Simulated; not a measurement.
# Li2Ni2As8, r2SCAN: a self-consistent calculation at fixed positions

Program: an electronic-structure code (development build), plane waves with its own PAW datasets. The cell is a known structure type with other elements put in, at an estimated volume. It was generated, and needn't be a real material.

## Input

Lengths are in Å, energies in eV and positions fractional. Keys for the starting density, mixing and convergence are left out.

```yaml
crystal:
  lattice:
    - [6.381117, 0.0, 0.0]
    - [0.0, 5.462234, 0.0]
    - [-2.65712, 0.0, 5.935353]
  atoms:
    - { symbol: Li, position: [0.5, 0.5, 0.0] }
    - { symbol: Li, position: [0.5, 0.0, 0.5] }
    - { symbol: Ni, position: [0.0, 0.0, 0.0] }
    - { symbol: Ni, position: [0.0, 0.5, 0.5] }
    - { symbol: As, position: [0.8532, 0.7948, 0.6684] }
    - { symbol: As, position: [0.1468, 0.2948, 0.8316] }
    - { symbol: As, position: [0.1468, 0.2052, 0.3316] }
    - { symbol: As, position: [0.8532, 0.7052, 0.1684] }
    - { symbol: As, position: [0.3246, 0.6853, 0.6213] }
    - { symbol: As, position: [0.6754, 0.1853, 0.8787] }
    - { symbol: As, position: [0.6754, 0.3147, 0.3787] }
    - { symbol: As, position: [0.3246, 0.8147, 0.1213] }
kpoints:
  mp_grid: { grid: [3, 4, 3], shift: [0.5, 0.5, 0.0] }
magnetization:
  spin_polarized: false
scf:
  occupations: { method: methfessel_paxton, width: 0.0486 }
  lower_state_search: "off"
hamiltonian:
  pseudopotentials: { kind: paw }
  xc: r2scan
basis:
  ecutwfc: 500
```

## Result

- Free energy: -51013.2931 eV per cell, -4251.1078 eV per atom (its zero depends on the PAW datasets)
- Energy extrapolated to zero smearing: -51013.2931 eV per cell
- Valence electrons: 162
- k-points at the start of the run: 10
- Spin: not polarised

Electrons near each atom are the smooth valence density's integral over a sphere (radii in Å: Li 1.40, Ni 1.38, As 1.40). The spheres may overlap, only waves up to 11 Å⁻¹ are summed, and the values aren't ionic charges.

| Atom | Electrons |
|---|---|
| Li 1 | 3.60 |
| Li 2 | 3.60 |
| Ni 3 | 18.73 |
| Ni 4 | 18.73 |
| As 5 | 14.01 |
| As 6 | 14.01 |
| As 7 | 14.01 |
| As 8 | 14.01 |
| As 9 | 14.03 |
| As 10 | 14.03 |
| As 11 | 14.03 |
| As 12 | 14.03 |

Long-wave Fourier components of the smooth valence density, as its integral over the cell times exp(-iG·r), in electrons:

| h k l | d, Å | Re | Im |
|---|---|---|---|
| 1 0 0 | 5.824 | 36.0 | 0.00 |
| 0 1 1 | 4.019 | 33.0 | 0.00 |
| 0 1 -1 | 4.019 | 33.0 | 0.00 |
| 1 1 0 | 3.984 | 2.56 | 0.00 |
| 1 -1 0 | 3.984 | -2.56 | 0.00 |
| 1 1 -1 | 3.842 | 44.8 | 0.00 |
| 1 -1 -1 | 3.842 | 44.8 | 0.00 |
| 1 0 -2 | 3.232 | 19.0 | 0.00 |
| 0 0 2 | 2.968 | 12.3 | 0.00 |
| 1 1 1 | 2.949 | 5.23 | 0.00 |
| 1 -1 1 | 2.949 | 5.23 | 0.00 |
| 2 0 0 | 2.912 | -3.25 | 0.00 |
| 1 1 -2 | 2.781 | 13.5 | 0.00 |
| 1 -1 -2 | 2.781 | -13.5 | 0.00 |

This state isn't known to be the ground state.
